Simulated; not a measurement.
# Ba2CaMoO6, PBE: a self-consistent calculation at fixed positions

Program: an electronic-structure code (development build), plane waves with its own PAW datasets. The cell is disordered. It was generated, and needn't be a real material.

## Input

Lengths are in Å, energies in eV and positions fractional. Keys for the starting density, mixing and convergence are left out.

```yaml
crystal:
  lattice:
    - [6.012678, -0.474383, -0.439518]
    - [-0.334532, 6.228956, -1.319817]
    - [0.059242, 0.071305, 4.427502]
  atoms:
    - { symbol: Ba, position: [0.590769, 0.007543, 0.884656] }
    - { symbol: Ba, position: [0.005995, 0.27854, 0.464412] }
    - { symbol: Ca, position: [0.342969, 0.669734, 0.275735] }
    - { symbol: Mo, position: [0.886636, 0.764482, 0.395715] }
    - { symbol: O, position: [0.651154, 0.451357, 0.301661] }
    - { symbol: O, position: [0.392005, 0.301732, 0.21709] }
    - { symbol: O, position: [0.025512, 0.671755, 0.930745] }
    - { symbol: O, position: [0.202029, 0.155925, 0.931333] }
    - { symbol: O, position: [0.009906, 0.936657, 0.920956] }
    - { symbol: O, position: [0.350995, 0.055396, 0.389304] }
kpoints:
  mp_grid: { grid: [3, 3, 4], shift: [0.0, 0.5, 0.0] }
magnetization:
  spin_polarized: false
scf:
  occupations: { method: fermi_dirac }
  lower_state_search: "off"
hamiltonian:
  pseudopotentials: { kind: paw }
  xc: pbe
basis:
  ecutwfc: 420
```

## Result

- Free energy: -22065.7395 eV per cell, -2206.5739 eV per atom (its zero depends on the PAW datasets)
- Energy extrapolated to zero smearing: -22065.6221 eV per cell
- Valence electrons: 80
- k-points at the start of the run: 19
- Spin: not polarised

Electrons near each atom are the smooth valence density's integral over a sphere (radii in Å: Ba 1.40, Ca 1.40, Mo 1.40, O 0.95). The spheres may overlap, only waves up to 11 Å⁻¹ are summed, and the values aren't ionic charges.

| Atom | Electrons |
|---|---|
| Ba 1 | 7.49 |
| Ba 2 | 7.48 |
| Ca 3 | 8.63 |
| Mo 4 | 12.38 |
| O 5 | 5.52 |
| O 6 | 5.49 |
| O 7 | 5.51 |
| O 8 | 5.52 |
| O 9 | 5.50 |
| O 10 | 5.52 |

Long-wave Fourier components of the smooth valence density, as its integral over the cell times exp(-iG·r), in electrons:

| h k l | d, Å | Re | Im |
|---|---|---|---|
| 0 1 0 | 6.206 | 7.07 | 4.98 |
| 1 0 0 | 5.987 | 7.35 | -5.55 |
| 1 -1 0 | 4.614 | 9.14 | -13.0 |
| 0 0 1 | 4.331 | -1.47 | -17.7 |
| 1 1 0 | 4.057 | -6.67 | 6.60 |
| 0 1 -1 | 3.942 | 3.67 | -12.9 |
| 1 0 -1 | 3.659 | 2.61 | -14.9 |
| 1 0 1 | 3.376 | -1.87 | 3.25 |
| 1 -1 1 | 3.299 | -4.92 | -5.29 |
| 1 1 -1 | 3.286 | 2.63 | 10.5 |
| 0 1 1 | 3.258 | 7.42 | 8.94 |
| 0 2 0 | 3.103 | -7.71 | -4.81 |
| 1 -1 -1 | 3.033 | 4.99 | 3.72 |
| 2 0 0 | 2.993 | 6.63 | 9.07 |

This state isn't known to be the ground state.
